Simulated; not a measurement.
# HfSnAg2S4, a composed functional: a self-consistent calculation at fixed positions

Program: an electronic-structure code (development build), plane waves with its own PAW datasets. The cell is a known structure type with other elements put in, at an estimated volume. It was generated, and needn't be a real material.

## Input

Lengths are in Å, energies in eV and positions fractional. Keys for the starting density, mixing and convergence are left out.

```yaml
crystal:
  lattice:
    - [0.0, 5.929874, 0.0]
    - [5.929874, 0.0, 0.0]
    - [2.964937, 2.964937, -5.661274]
  atoms:
    - { symbol: Hf, position: [0.0, 0.0, 0.0] }
    - { symbol: Sn, position: [0.5, 0.5, 0.0] }
    - { symbol: Ag, position: [0.25, 0.75, 0.5] }
    - { symbol: Ag, position: [0.75, 0.25, 0.5] }
    - { symbol: S, position: [0.377, 0.377, 0.736] }
    - { symbol: S, position: [0.623, 0.113, 0.264] }
    - { symbol: S, position: [0.887, 0.887, 0.736] }
    - { symbol: S, position: [0.113, 0.623, 0.264] }
kpoints:
  mp_grid: { grid: [4, 4, 3], shift: [0.5, 0.5, 0.5] }
magnetization:
  spin_polarized: false
scf:
  occupations: { method: fermi_dirac }
  lower_state_search: "off"
hamiltonian:
  pseudopotentials: { kind: paw }
  xc:
    exchange: { pbe: { weight: 1.0, kappa: 1.193, mu: 0.1835 } }
    correlation: pbe
basis:
  ecutwfc: 420
```

## Result

- Free energy: -40396.3187 eV per cell, -5049.5398 eV per atom (its zero depends on the PAW datasets)
- Energy extrapolated to zero smearing: -40396.3126 eV per cell
- Valence electrons: 102
- k-points at the start of the run: 16
- Spin: not polarised

Electrons near each atom are the smooth valence density's integral over a sphere (radii in Å: Hf 1.40, Sn 1.40, Ag 1.40, S 1.32). The spheres may overlap, only waves up to 11 Å⁻¹ are summed, and the values aren't ionic charges.

| Atom | Electrons |
|---|---|
| Hf 1 | 23.82 |
| Sn 2 | 12.20 |
| Ag 3 | 18.13 |
| Ag 4 | 18.13 |
| S 5 | 5.42 |
| S 6 | 5.42 |
| S 7 | 5.42 |
| S 8 | 5.42 |

Long-wave Fourier components of the smooth valence density, as its integral over the cell times exp(-iG·r), in electrons:

| h k l | d, Å | Re | Im |
|---|---|---|---|
| 0 0 1 | 5.661 | -0.95 | 0.00 |
| 0 1 0 | 5.253 | 11.3 | 0.00 |
| 0 1 1 | 5.253 | 11.3 | 0.00 |
| 1 0 0 | 5.253 | 11.3 | 0.00 |
| 1 0 1 | 5.253 | 11.3 | 0.00 |
| 1 1 1 | 4.193 | 0.34 | 0.00 |
| 1 -1 0 | 4.193 | 0.34 | 0.00 |
| 1 1 0 | 3.369 | 54.6 | 12.7 |
| 1 1 2 | 3.369 | 54.6 | -12.7 |
| 1 -1 1 | 3.369 | 54.6 | 12.7 |
| 1 -1 -1 | 3.369 | 54.6 | -12.7 |
| 0 1 2 | 3.184 | 9.06 | 0.00 |
| 0 1 -1 | 3.184 | 9.06 | 0.00 |
| 1 0 2 | 3.184 | 9.06 | 0.00 |

This state isn't known to be the ground state.
